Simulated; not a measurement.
# PdPtF6, a composed functional: a self-consistent calculation at fixed positions

Program: an electronic-structure code (development build), plane waves with its own PAW datasets. The cell is strained, with displaced atoms. It was generated, and needn't be a real material.

## Input

Lengths are in Å, energies in eV and positions fractional. Keys for the starting density, mixing and convergence are left out.

```yaml
crystal:
  lattice:
    - [5.034512, -0.014649, 0.028625]
    - [-2.529942, 4.476267, -0.090874]
    - [0.035571, -3.063029, 4.730904]
  atoms:
    - { symbol: Pd, position: [0.999193, 0.003765, 0.003948] }
    - { symbol: Pt, position: [0.501343, 0.004329, 0.491608] }
    - { symbol: F, position: [0.272333, 0.160307, 0.748424] }
    - { symbol: F, position: [0.569581, 0.856173, 0.756877] }
    - { symbol: F, position: [0.899692, 0.45484, 0.728171] }
    - { symbol: F, position: [0.720681, 0.833722, 0.261683] }
    - { symbol: F, position: [0.446472, 0.149747, 0.269142] }
    - { symbol: F, position: [0.119472, 0.535747, 0.262598] }
kpoints:
  mp_grid: { grid: [4, 5, 4], shift: [0.5, 0.5, 0.0] }
magnetization:
  spin_polarized: false
scf:
  occupations: { method: fermi_dirac }
  lower_state_search: "off"
hamiltonian:
  pseudopotentials: { kind: paw }
  xc: { exchange: r2scan, correlation: pbesol }
basis:
  ecutwfc: 500
```

## Result

- Free energy: -24405.7368 eV per cell, -3050.7171 eV per atom (its zero depends on the PAW datasets)
- Energy extrapolated to zero smearing: -24405.6047 eV per cell
- Valence electrons: 78
- k-points at the start of the run: 40
- Spin: not polarised

Electrons near each atom are the smooth valence density's integral over a sphere (radii in Å: Pd 1.40, Pt 1.40, F 0.96). The spheres may overlap, only waves up to 11 Å⁻¹ are summed, and the values aren't ionic charges.

| Atom | Electrons |
|---|---|
| Pd 1 | 16.87 |
| Pt 2 | 17.83 |
| F 3 | 6.75 |
| F 4 | 6.70 |
| F 5 | 6.76 |
| F 6 | 6.79 |
| F 7 | 6.80 |
| F 8 | 6.78 |

Long-wave Fourier components of the smooth valence density, as the integral over the cell of the density times exp(-iG·r), in electrons:

| h k l | d, Å | Re | Im |
|---|---|---|---|
| 0 0 1 | 4.678 | -1.77 | -1.01 |
| 0 1 -1 | 4.300 | -2.37 | 1.11 |
| 1 0 0 | 4.169 | -3.23 | 0.14 |
| 1 -1 0 | 4.163 | -4.26 | 1.31 |
| 1 -1 1 | 3.772 | 27.8 | 1.66 |
| 1 0 -1 | 3.725 | 25.3 | -1.39 |
| 0 1 0 | 3.710 | 27.3 | -1.00 |
| 0 1 -2 | 2.807 | 19.7 | -2.73 |
| 1 0 1 | 2.727 | 19.7 | 0.80 |
| 1 -1 -1 | 2.707 | 19.9 | 0.88 |
| 1 -2 1 | 2.569 | 4.84 | 2.35 |
| 1 1 -1 | 2.557 | 3.79 | -0.60 |
| 2 -1 0 | 2.517 | 5.98 | 0.95 |
| 1 -1 2 | 2.395 | 4.05 | -1.64 |

This state isn't known to be the ground state.
